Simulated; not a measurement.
# S7CsP2In, PBE: a self-consistent calculation at fixed positions

Program: an electronic-structure code (development build), plane waves with its own PAW datasets. The cell is a known structure type with other elements put in, then strained and with its atoms displaced. It was generated, and needn't be a real material.

## Input

Lengths are in Å, energies in eV and positions fractional. Keys for the starting density, mixing and convergence are left out.

```yaml
crystal:
  lattice:
    - [4.420571, 5.035214, -0.012495]
    - [4.461075, -5.07077, 0.00516]
    - [0.997531, 0.007077, -6.316522]
  atoms:
    - { symbol: S, position: [0.684882, 0.629927, 0.292496] }
    - { symbol: S, position: [0.385591, 0.290055, 0.700132] }
    - { symbol: S, position: [0.907184, 0.508985, 0.836334] }
    - { symbol: S, position: [0.495527, 0.121294, 0.187823] }
    - { symbol: Cs, position: [0.910992, 0.078297, 0.503693] }
    - { symbol: P, position: [0.970827, 0.652891, 0.090628] }
    - { symbol: P, position: [0.381734, 0.023105, 0.918313] }
    - { symbol: In, position: [0.493434, 0.491564, 0.019543] }
    - { symbol: S, position: [0.044722, 0.973771, 0.014551] }
    - { symbol: S, position: [0.168334, 0.547045, 0.266402] }
    - { symbol: S, position: [0.453871, 0.835238, 0.751742] }
kpoints:
  mp_grid: { grid: [3, 3, 3], shift: [0.0, 0.5, 0.0] }
magnetization:
  spin_polarized: false
scf:
  occupations: { method: fermi_dirac }
  lower_state_search: "off"
hamiltonian:
  pseudopotentials: { kind: paw }
  xc: pbe
basis:
  ecutwfc: 420
```

## Result

- Free energy: -19099.1931 eV per cell, -1736.2903 eV per atom (its zero depends on the PAW datasets)
- Energy extrapolated to zero smearing: -19099.1930 eV per cell
- Valence electrons: 74
- k-points at the start of the run: 14
- Spin: not polarised

Electrons near each atom are the smooth valence density's integral over a sphere (radii in Å: S 1.32, Cs 1.40, P 1.39, In 1.40). The spheres may overlap, only waves up to 11 Å⁻¹ are summed, and the values aren't ionic charges.

| Atom | Electrons |
|---|---|
| S 1 | 5.35 |
| S 2 | 5.30 |
| S 3 | 5.39 |
| S 4 | 5.37 |
| Cs 5 | 6.70 |
| P 6 | 5.43 |
| P 7 | 5.60 |
| In 8 | 11.37 |
| S 9 | 5.42 |
| S 10 | 5.50 |
| S 11 | 5.68 |

Long-wave Fourier components of the smooth valence density, as its integral over the cell times exp(-iG·r), in electrons:

| h k l | d, Å | Re | Im |
|---|---|---|---|
| 0 1 0 | 6.652 | -6.94 | 0.96 |
| 1 0 0 | 6.597 | -8.55 | -2.00 |
| 0 0 1 | 6.316 | 17.0 | -2.21 |
| 1 -1 0 | 5.053 | 8.28 | -6.43 |
| 0 1 1 | 4.873 | -5.72 | 9.02 |
| 1 0 1 | 4.863 | -5.59 | -7.01 |
| 1 1 0 | 4.386 | 2.24 | 1.78 |
| 0 1 -1 | 4.335 | -11.6 | -1.10 |
| 1 0 -1 | 4.310 | -10.9 | -1.92 |
| 1 -1 1 | 3.952 | 3.42 | -13.0 |
| 1 -1 -1 | 3.939 | 3.79 | -8.51 |
| 1 1 1 | 3.900 | 9.21 | -2.07 |
| 1 1 -1 | 3.364 | -1.74 | 1.60 |
| 0 2 0 | 3.326 | 15.6 | -7.50 |

This state isn't known to be the ground state.
